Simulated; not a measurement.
# VRu, PBE: a self-consistent calculation at fixed positions

Program: an electronic-structure code (development build), plane waves with its own PAW datasets. The cell matches entry 1528182 of the Crystallography Open Database, at 0.980 times its volume per atom.

## Input

Lengths are in Å, energies in eV and positions fractional. Keys for the starting density, mixing and convergence are left out.

```yaml
crystal:
  lattice:
    - [2.924365, 0.0, 0.0]
    - [0.0, 2.924365, 0.0]
    - [0.0, 0.0, 3.105151]
  atoms:
    - { symbol: V, position: [0.5, 0.5, 0.5] }
    - { symbol: Ru, position: [0.0, 0.0, 0.0] }
kpoints:
  mp_grid: { grid: [6, 6, 6], shift: [0.5, 0.5, 0.5] }
magnetization:
  spin_polarized: false
scf:
  occupations: { method: fermi_dirac }
  lower_state_search: "off"
hamiltonian:
  pseudopotentials: { kind: paw }
  xc: pbe
basis:
  ecutwfc: 420
```

## Result

- Free energy: -8791.5630 eV per cell, -4395.7815 eV per atom (its zero depends on the PAW datasets)
- Energy extrapolated to zero smearing: -8791.5090 eV per cell
- Valence electrons: 29
- k-points at the start of the run: 18
- Spin: not polarised

Electrons near each atom are the smooth valence density's integral over a sphere (radii in Å: V 1.40, Ru 1.40). The spheres may overlap, only waves up to 11 Å⁻¹ are summed, and the values aren't ionic charges.

| Atom | Electrons |
|---|---|
| V 1 | 12.61 |
| Ru 2 | 15.44 |

Long-wave Fourier components of the smooth valence density, as its integral over the cell times exp(-iG·r), in electrons:

| h k l | d, Å | Re | Im |
|---|---|---|---|
| 0 0 1 | 3.105 | 1.41 | 0.00 |
| 0 1 0 | 2.924 | 1.24 | 0.00 |
| 1 0 0 | 2.924 | 1.24 | 0.00 |
| 0 1 1 | 2.129 | 12.4 | 0.00 |
| 0 1 -1 | 2.129 | 12.4 | 0.00 |
| 1 0 1 | 2.129 | 12.4 | 0.00 |
| 1 0 -1 | 2.129 | 12.4 | 0.00 |
| 1 1 0 | 2.068 | 11.9 | 0.00 |
| 1 -1 0 | 2.068 | 11.9 | 0.00 |
| 1 1 1 | 1.721 | -0.34 | 0.00 |
| 1 1 -1 | 1.721 | -0.34 | 0.00 |
| 1 -1 1 | 1.721 | -0.34 | 0.00 |
| 1 -1 -1 | 1.721 | -0.34 | 0.00 |
| 0 0 2 | 1.553 | 7.29 | 0.00 |

This state isn't known to be the ground state.
